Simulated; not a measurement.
# Te2Pd2, r2SCAN: a self-consistent calculation at fixed positions

Program: an electronic-structure code (development build), plane waves with its own PAW datasets. The cell is strained, with displaced atoms. It was generated, and needn't be a real material.

## Input

Lengths are in Å, energies in eV and positions fractional. Keys for the starting density, mixing and convergence are left out.

```yaml
crystal:
  lattice:
    - [4.078846, 0.029593, 0.022658]
    - [-2.013795, 3.562732, -0.112605]
    - [0.031092, -0.160468, 5.71636]
  atoms:
    - { symbol: Te, position: [0.333856, 0.678666, 0.239596] }
    - { symbol: Te, position: [0.656724, 0.302196, 0.75213] }
    - { symbol: Pd, position: [0.98446, 0.975666, 0.016183] }
    - { symbol: Pd, position: [0.017108, 0.00635, 0.504861] }
kpoints:
  mp_grid: { grid: [5, 5, 3], shift: [0.0, 0.0, 0.5] }
magnetization:
  spin_polarized: false
scf:
  occupations: { method: fermi_dirac }
  lower_state_search: "off"
hamiltonian:
  pseudopotentials: { kind: paw }
  xc: r2scan
basis:
  ecutwfc: 500
```

## Result

- Free energy: -27962.3451 eV per cell, -6990.5863 eV per atom (its zero depends on the PAW datasets)
- Energy extrapolated to zero smearing: -27962.3053 eV per cell
- Valence electrons: 68
- k-points at the start of the run: 38
- Spin: not polarised

Electrons near each atom are the smooth valence density's integral over a sphere (radii in Å: Te 1.40, Pd 1.40). The spheres may overlap, only waves up to 11 Å⁻¹ are summed, and the values aren't ionic charges.

| Atom | Electrons |
|---|---|
| Te 1 | 14.16 |
| Te 2 | 14.14 |
| Pd 3 | 17.45 |
| Pd 4 | 17.41 |

Long-wave Fourier components of the smooth valence density, as its integral over the cell times exp(-iG·r), in electrons:

| h k l | d, Å | Re | Im |
|---|---|---|---|
| 0 0 1 | 5.709 | 0.97 | -1.09 |
| 0 1 0 | 3.573 | 18.0 | 0.99 |
| 1 0 0 | 3.565 | 14.8 | -0.47 |
| 1 -1 0 | 3.520 | 13.6 | -1.23 |
| 0 1 -1 | 3.109 | -18.5 | 2.53 |
| 1 0 -1 | 3.049 | 15.5 | 3.33 |
| 1 -1 1 | 3.048 | 14.8 | -0.77 |
| 1 0 1 | 3.000 | -16.1 | 0.67 |
| 0 1 1 | 2.955 | 16.7 | 2.85 |
| 1 -1 -1 | 2.947 | -15.3 | 1.83 |
| 0 0 2 | 2.855 | 4.40 | -3.89 |
| 0 1 -2 | 2.294 | 21.6 | 3.35 |
| 1 -1 2 | 2.259 | 26.2 | -3.21 |
| 1 0 -2 | 2.248 | 25.2 | 2.02 |

This state isn't known to be the ground state.
